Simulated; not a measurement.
# SrAu2Ge2HgAs2K4, PBE: a self-consistent calculation at fixed positions

Program: an electronic-structure code (development build), plane waves with its own PAW datasets. The cell is a stack of two films. It was generated, and needn't be a real material.

## Input

Lengths are in Å, energies in eV and positions fractional. Keys for the starting density, mixing and convergence are left out.

```yaml
crystal:
  lattice:
    - [5.229229, -0.028179, 0.002736]
    - [2.585353, 5.447171, 0.005978]
    - [0.007517, 0.012196, 14.171239]
  atoms:
    - { symbol: Sr, position: [0.655505, 0.940153, 0.137824] }
    - { symbol: Au, position: [0.945464, 0.368053, 0.07866] }
    - { symbol: Au, position: [0.340162, 0.543414, 0.201109] }
    - { symbol: Ge, position: [0.96322, 0.331504, 0.24148] }
    - { symbol: Ge, position: [0.338523, 0.576085, 0.030092] }
    - { symbol: Hg, position: [0.837132, 0.43722, 0.632894] }
    - { symbol: As, position: [0.845246, 0.42284, 0.805582] }
    - { symbol: As, position: [0.817982, 0.431375, 0.439693] }
    - { symbol: K, position: [0.148543, 0.765035, 0.738051] }
    - { symbol: K, position: [0.502241, 0.107752, 0.521283] }
    - { symbol: K, position: [0.162671, 0.782886, 0.360944] }
    - { symbol: K, position: [0.500987, 0.104047, 0.881042] }
kpoints:
  mp_grid: { grid: [4, 4, 2], shift: [0.0, 0.0, 0.0] }
magnetization:
  spin_polarized: false
scf:
  occupations: { method: fermi_dirac }
  lower_state_search: "off"
hamiltonian:
  pseudopotentials: { kind: paw }
  xc: pbe
basis:
  ecutwfc: 420
```

## Result

- Free energy: -68111.4311 eV per cell, -5675.9526 eV per atom (its zero depends on the PAW datasets)
- Energy extrapolated to zero smearing: -68111.3360 eV per cell
- Valence electrons: 162
- k-points at the start of the run: 20
- Spin: not polarised

Electrons near each atom are the smooth valence density's integral over a sphere (radii in Å: Sr 1.40, Au 1.40, Ge 1.40, Hg 1.40, As 1.40, K 1.40). The spheres may overlap, only waves up to 11 Å⁻¹ are summed, and the values aren't ionic charges.

| Atom | Electrons |
|---|---|
| Sr 1 | 7.98 |
| Au 2 | 17.84 |
| Au 3 | 17.89 |
| Ge 4 | 12.85 |
| Ge 5 | 12.72 |
| Hg 6 | 18.66 |
| As 7 | 13.96 |
| As 8 | 13.84 |
| K 9 | 7.84 |
| K 10 | 7.82 |
| K 11 | 7.93 |
| K 12 | 7.83 |

Long-wave Fourier components of the smooth valence density, as its integral over the cell times exp(-iG·r), in electrons:

| h k l | d, Å | Re | Im |
|---|---|---|---|
| 0 0 1 | 14.171 | 12.1 | -18.1 |
| 0 0 2 | 7.086 | -10.1 | -26.0 |
| 0 1 0 | 5.461 | -63.0 | -23.0 |
| 0 1 1 | 5.099 | -4.04 | 9.80 |
| 0 1 -1 | 5.093 | -6.84 | -7.49 |
| 1 0 0 | 4.736 | 22.7 | 15.2 |
| 0 0 3 | 4.724 | -15.2 | -14.7 |
| 1 1 0 | 4.697 | 4.62 | -32.5 |
| 1 0 1 | 4.492 | -26.0 | -17.2 |
| 1 0 -1 | 4.492 | 13.1 | -18.0 |
| 1 1 1 | 4.460 | 11.8 | 4.31 |
| 1 1 -1 | 4.456 | -7.26 | 22.4 |
| 0 1 2 | 4.329 | 2.59 | 14.4 |
| 0 1 -2 | 4.322 | 12.3 | -25.3 |

This state isn't known to be the ground state.
